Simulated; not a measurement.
# Cr2Fe4O8, PBE +U: a self-consistent calculation at fixed positions

Program: an electronic-structure code (development build), plane waves with its own PAW datasets. The cell is a known structure type with other elements put in, at an estimated volume. It was generated, and needn't be a real material.

## Input

Lengths are in Å, energies in eV and positions fractional. Keys for the starting density, mixing and convergence are left out.

```yaml
crystal:
  lattice:
    - [0.0, 4.13619724, 4.13619724]
    - [4.13619724, 0.0, 4.13619724]
    - [4.13619724, 4.13619724, 0.0]
  atoms:
    - { symbol: Cr, position: [0.0, 0.0, 0.0], spin: 3.0 }
    - { symbol: Cr, position: [0.25, 0.25, 0.25], spin: 3.0 }
    - { symbol: Fe, position: [0.625, 0.625, 0.625], spin: 4.0 }
    - { symbol: Fe, position: [0.125, 0.625, 0.625], spin: 4.0 }
    - { symbol: Fe, position: [0.625, 0.625, 0.125], spin: 4.0 }
    - { symbol: Fe, position: [0.625, 0.125, 0.625], spin: 4.0 }
    - { symbol: O, position: [0.389, 0.389, 0.389] }
    - { symbol: O, position: [0.417, 0.861, 0.861] }
    - { symbol: O, position: [0.389, 0.389, 0.833] }
    - { symbol: O, position: [0.861, 0.417, 0.861] }
    - { symbol: O, position: [0.833, 0.389, 0.389] }
    - { symbol: O, position: [0.861, 0.861, 0.861] }
    - { symbol: O, position: [0.389, 0.833, 0.389] }
    - { symbol: O, position: [0.861, 0.861, 0.417] }
kpoints:
  mp_grid: { grid: [4, 4, 4], shift: [0.0, 0.0, 0.0] }
magnetization:
  spin_polarized: true
scf:
  occupations: { method: fermi_dirac }
hamiltonian:
  pseudopotentials: { kind: paw }
  xc: pbe
  hubbard:
    projectors: all-electron-ortho-atomic
    sites: [{ species: Fe, l: d, u_eff: 6.63 }]
basis:
  ecutwfc: 420
```

## Result

- Free energy: -29202.9184 eV per cell, -2085.9227 eV per atom (its zero depends on the PAW datasets)
- Energy extrapolated to zero smearing: -29202.8151 eV per cell
- Valence electrons: 140
- k-points at the start of the run: 36 (the crystal's symmetry wasn't imposed)
- Spin: collinear
- Total spin moment of the cell: about 20.0 μB

Electrons near each atom are the smooth valence density's integral over a sphere (radii in Å: Cr 1.40, Fe 1.40, O 0.95). The spheres may overlap, only waves up to 11 Å⁻¹ are summed, and the values aren't ionic charges. The spin moments are the program's own, from other spheres that don't overlap.

| Atom | Electrons | Spin moment, μB |
|---|---|---|
| Cr 1 | 13.49 | 2.44 |
| Cr 2 | 13.49 | 2.44 |
| Fe 3 | 16.48 | 3.17 |
| Fe 4 | 16.48 | 3.15 |
| Fe 5 | 16.48 | 3.16 |
| Fe 6 | 16.49 | 3.17 |
| O 7 | 5.78 | -0.05 |
| O 8 | 5.79 | -0.03 |
| O 9 | 5.78 | -0.05 |
| O 10 | 5.77 | -0.07 |
| O 11 | 5.79 | -0.03 |
| O 12 | 5.78 | -0.05 |
| O 13 | 5.77 | -0.07 |
| O 14 | 5.78 | -0.05 |

Long-wave Fourier components of the smooth valence density, as its integral over the cell times exp(-iG·r), in electrons:

| h k l | d, Å | Re | Im |
|---|---|---|---|
| 0 0 1 | 4.776 | -11.8 | 11.8 |
| 0 1 0 | 4.776 | -11.8 | 11.8 |
| 1 0 0 | 4.776 | -11.8 | 11.8 |
| 1 1 1 | 4.776 | -11.8 | -11.8 |
| 1 0 1 | 4.136 | 0.00 | 0.02 |
| 1 2 1 | 2.925 | 19.3 | 0.00 |
| 2 1 1 | 2.925 | 19.4 | 0.00 |
| 0 1 -1 | 2.925 | 19.3 | 0.00 |
| 1 0 -1 | 2.925 | 19.4 | 0.00 |
| 1 1 2 | 2.925 | 19.3 | 0.00 |
| 1 -1 0 | 2.925 | 19.3 | 0.00 |
| 0 1 2 | 2.494 | 21.4 | 21.4 |
| 0 2 1 | 2.494 | 21.4 | 21.4 |
| 1 0 2 | 2.494 | 21.5 | 21.5 |

A later search on this cell and these settings reached a state 5.5 meV per atom lower, so the state above isn't the ground state.
